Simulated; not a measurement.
# Ti2O6Th, LDA +U: a self-consistent calculation at fixed positions

Program: an electronic-structure code (development build), plane waves with its own PAW datasets. The cell is strained, with displaced atoms. It was generated, and needn't be a real material.

## Input

Lengths are in Å, energies in eV and positions fractional. Keys for the starting density, mixing and convergence are left out.

```yaml
crystal:
  lattice:
    - [-0.015942, 3.810032, -0.010381]
    - [4.879663, -1.92549, -0.009655]
    - [-1.494277, 1.928073, -6.100776]
  atoms:
    - { symbol: Ti, position: [0.821488, 0.251905, 0.598984] }
    - { symbol: Ti, position: [0.180592, 0.761622, 0.400737] }
    - { symbol: O, position: [0.304787, 0.18589, 0.590011] }
    - { symbol: O, position: [0.689692, 0.81002, 0.407076] }
    - { symbol: Th, position: [0.007573, 0.008342, 0.994311] }
    - { symbol: O, position: [0.984572, 0.626851, 0.689402] }
    - { symbol: O, position: [0.018692, 0.366666, 0.312735] }
    - { symbol: O, position: [0.673172, 0.217173, 0.883481] }
    - { symbol: O, position: [0.338611, 0.784977, 0.120239] }
kpoints:
  mp_grid: { grid: [5, 4, 3], shift: [0.5, 0.0, 0.0] }
magnetization:
  spin_polarized: true
scf:
  occupations: { method: fermi_dirac, width: 0.1107 }
hamiltonian:
  pseudopotentials: { kind: paw }
  xc: lda
  hubbard:
    projectors: all-electron-ortho-atomic
    sites:
      - { species: Ti, l: d, u_eff: 5.59 }
      - { species: O, l: p, u_eff: 1.93 }
    double_counting: amf
basis:
  ecutwfc: 420
```

## Result

- Free energy: -21119.7365 eV per cell, -2346.6374 eV per atom (its zero depends on the PAW datasets)
- Energy extrapolated to zero smearing: -21119.7365 eV per cell
- Valence electrons: 72
- k-points at the start of the run: 31
- Spin: collinear, with every site's spin moment under 0.01 μB

Electrons near each atom are the smooth valence density's integral over a sphere (radii in Å: Ti 1.40, O 0.95, Th 1.40). The spheres may overlap, only waves up to 11 Å⁻¹ are summed, and the values aren't ionic charges.

| Atom | Electrons |
|---|---|
| Ti 1 | 12.46 |
| Ti 2 | 12.36 |
| O 3 | 5.73 |
| O 4 | 5.72 |
| Th 5 | 8.60 |
| O 6 | 5.77 |
| O 7 | 5.75 |
| O 8 | 5.76 |
| O 9 | 5.74 |

Long-wave Fourier components of the smooth valence density, as its integral over the cell times exp(-iG·r), in electrons:

| h k l | d, Å | Re | Im |
|---|---|---|---|
| 0 0 1 | 6.100 | -13.3 | 0.12 |
| 0 1 0 | 4.737 | 6.69 | -0.52 |
| 0 1 -1 | 4.254 | -8.46 | 0.09 |
| 1 -1 1 | 3.490 | 14.5 | 0.28 |
| 1 0 0 | 3.464 | 13.1 | -0.24 |
| 0 1 1 | 3.378 | 19.1 | -0.60 |
| 1 -1 0 | 3.321 | -17.0 | 0.02 |
| 1 0 1 | 3.316 | -14.8 | 0.75 |
| 0 0 2 | 3.050 | 6.54 | 0.44 |
| 0 1 -2 | 2.890 | 17.1 | -1.23 |
| 1 -1 2 | 2.803 | 3.38 | 0.22 |
| 1 0 -1 | 2.779 | 3.47 | -0.35 |
| 1 0 2 | 2.562 | -5.13 | 0.28 |
| 1 -1 -1 | 2.557 | -4.10 | 0.62 |

This state isn't known to be the ground state.
